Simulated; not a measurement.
# P2Co2Y, r2SCAN with spin-orbit coupling: a self-consistent calculation at fixed positions

Program: an electronic-structure code (development build), plane waves with its own PAW datasets. The cell is a known structure type with other elements put in, then strained and with its atoms displaced. It was generated, and needn't be a real material.

## Input

Lengths are in Å, energies in eV and positions fractional. Keys for the starting density, mixing and convergence are left out.

```yaml
crystal:
  lattice:
    - [-0.084932, 3.802491, -0.039665]
    - [3.892079, -0.084932, -0.038953]
    - [1.950673, 1.906739, -4.730551]
  atoms:
    - { symbol: P, position: [0.433315, 0.397458, 0.211878] }
    - { symbol: P, position: [0.599344, 0.596441, 0.734142] }
    - { symbol: Co, position: [0.75228, 0.234807, 0.50185], spin: 3, spin_axis: [0.35722, 0.34918, -0.8663] }
    - { symbol: Co, position: [0.28862, 0.770961, 0.514682], spin: 3, spin_axis: [0.35722, 0.34918, -0.8663] }
    - { symbol: "Y", position: [0.996838, 0.003924, 0.982447] }
kpoints:
  mp_grid: { grid: [5, 5, 4], shift: [0.5, 0.0, 0.5] }
magnetization:
  noncollinear: true
  spin_orbit: true
scf:
  occupations: { method: fermi_dirac, width: 0.1296 }
hamiltonian:
  pseudopotentials: { kind: paw_fr }
  xc: r2scan
basis:
  ecutwfc: 500
```

## Result

- Free energy: -15637.2581 eV per cell, -3127.4516 eV per atom (its zero depends on the PAW datasets)
- Energy extrapolated to zero smearing: -15637.1963 eV per cell
- Valence electrons: 55
- k-points at the start of the run: 100
- Spin: spinor wavefunctions
- Total spin moment of the cell: about (0.5, 0.5, -1.3) μB

Electrons near each atom are the smooth valence density's integral over a sphere (radii in Å: P 1.39, Co 1.39, Y 1.40). The spheres may overlap, only waves up to 11 Å⁻¹ are summed, and the values aren't ionic charges. The spin moments are the program's own, under a smooth weight round each atom that overlaps its neighbours', so an atom can show some of a neighbour's spin and they needn't add up to the total.

| Atom | Electrons | Spin moment (x, y, z), μB |
|---|---|---|
| P 1 | 5.05 | 0.01, 0.01, -0.02 |
| P 2 | 5.66 | 0.01, 0.01, -0.03 |
| Co 3 | 17.27 | 0.30, 0.29, -0.72 |
| Co 4 | 17.43 | 0.25, 0.24, -0.60 |
| Y 5 | 9.02 | 0.00, 0.00, 0.01 |

Long-wave Fourier components of the smooth valence density, as its integral over the cell times exp(-iG·r), in electrons:

| h k l | d, Å | Re | Im |
|---|---|---|---|
| 0 0 1 | 4.690 | -21.6 | 2.53 |
| 0 1 1 | 3.619 | -0.98 | 0.25 |
| 0 1 0 | 3.566 | 5.47 | -0.29 |
| 1 0 1 | 3.548 | 7.76 | -0.10 |
| 1 0 0 | 3.495 | -1.00 | 0.94 |
| 1 -1 0 | 2.780 | -16.5 | 2.56 |
| 1 1 1 | 2.659 | -15.5 | 5.26 |
| 0 1 2 | 2.462 | 9.72 | 0.81 |
| 1 0 2 | 2.440 | 1.15 | 2.38 |
| 0 1 -1 | 2.412 | 3.23 | -0.75 |
| 1 -1 1 | 2.392 | 25.5 | -3.03 |
| 1 -1 -1 | 2.391 | 26.2 | -1.63 |
| 1 0 -1 | 2.389 | 6.21 | -0.67 |
| 0 0 2 | 2.345 | 23.5 | -2.13 |

This state isn't known to be the ground state.
